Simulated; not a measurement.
# Gd3NIn, PBE +U: a self-consistent calculation at fixed positions

Program: an electronic-structure code (development build), plane waves with its own PAW datasets. The cell matches entry 1533897 of the Crystallography Open Database, at 1.045 times its volume per atom.

## Input

Lengths are in Å, energies in eV and positions fractional. Keys for the starting density, mixing and convergence are left out.

```yaml
crystal:
  lattice:
    - [4.93409946, 0.0, 0.0]
    - [0.0, 4.93409946, 0.0]
    - [0.0, 0.0, 4.93409946]
  atoms:
    - { symbol: Gd, position: [0.5, 0.5, 0.0] }
    - { symbol: Gd, position: [0.0, 0.5, 0.5] }
    - { symbol: Gd, position: [0.5, 0.0, 0.5] }
    - { symbol: "N", position: [0.5, 0.5, 0.5] }
    - { symbol: In, position: [0.0, 0.0, 0.0] }
kpoints:
  mp_grid: { grid: [4, 4, 4], shift: [0.0, 0.0, 0.0] }
magnetization:
  spin_polarized: true
scf:
  occupations: { method: fermi_dirac, width: 0.0237 }
hamiltonian:
  pseudopotentials: { kind: paw }
  xc: pbe
  hubbard:
    projectors: all-electron-ortho-atomic
    sites: [{ species: Gd, l: f, u: 5.92, j: 0.45 }]
basis:
  ecutwfc: 420
```

## Result

- Free energy: -33982.7200 eV per cell, -6796.5440 eV per atom (its zero depends on the PAW datasets)
- Energy extrapolated to zero smearing: -33982.7170 eV per cell
- Valence electrons: 72
- k-points at the start of the run: 10
- Spin: collinear
- Total spin moment of the cell: about 21.6 μB

Electrons near each atom are the smooth valence density's integral over a sphere (radii in Å: Gd 1.40, N 1.02, In 1.40). The spheres may overlap, only waves up to 11 Å⁻¹ are summed, and the values aren't ionic charges. The spin moments are the program's own, from other spheres that don't overlap.

| Atom | Electrons | Spin moment, μB |
|---|---|---|
| Gd 1 | 15.73 | 6.98 |
| Gd 2 | 15.73 | 6.98 |
| Gd 3 | 15.73 | 6.98 |
| N 4 | 4.81 | -0.14 |
| In 5 | 11.50 | -0.11 |

Long-wave Fourier components of the smooth valence density, as its integral over the cell times exp(-iG·r), in electrons:

| h k l | d, Å | Re | Im |
|---|---|---|---|
| 0 0 1 | 4.934 | -8.14 | 0.00 |
| 0 1 0 | 4.934 | -8.14 | 0.00 |
| 1 0 0 | 4.934 | -8.14 | 0.00 |
| 0 1 1 | 3.489 | 0.79 | 0.00 |
| 0 1 -1 | 3.489 | 0.79 | 0.00 |
| 1 0 1 | 3.489 | 0.79 | 0.00 |
| 1 0 -1 | 3.489 | 0.79 | 0.00 |
| 1 1 0 | 3.489 | 0.79 | 0.00 |
| 1 -1 0 | 3.489 | 0.79 | 0.00 |
| 1 1 1 | 2.849 | 33.5 | 0.00 |
| 1 1 -1 | 2.849 | 33.5 | 0.00 |
| 1 -1 1 | 2.849 | 33.5 | 0.00 |
| 1 -1 -1 | 2.849 | 33.5 | 0.00 |
| 0 0 2 | 2.467 | 34.7 | 0.00 |

This state isn't known to be the ground state.
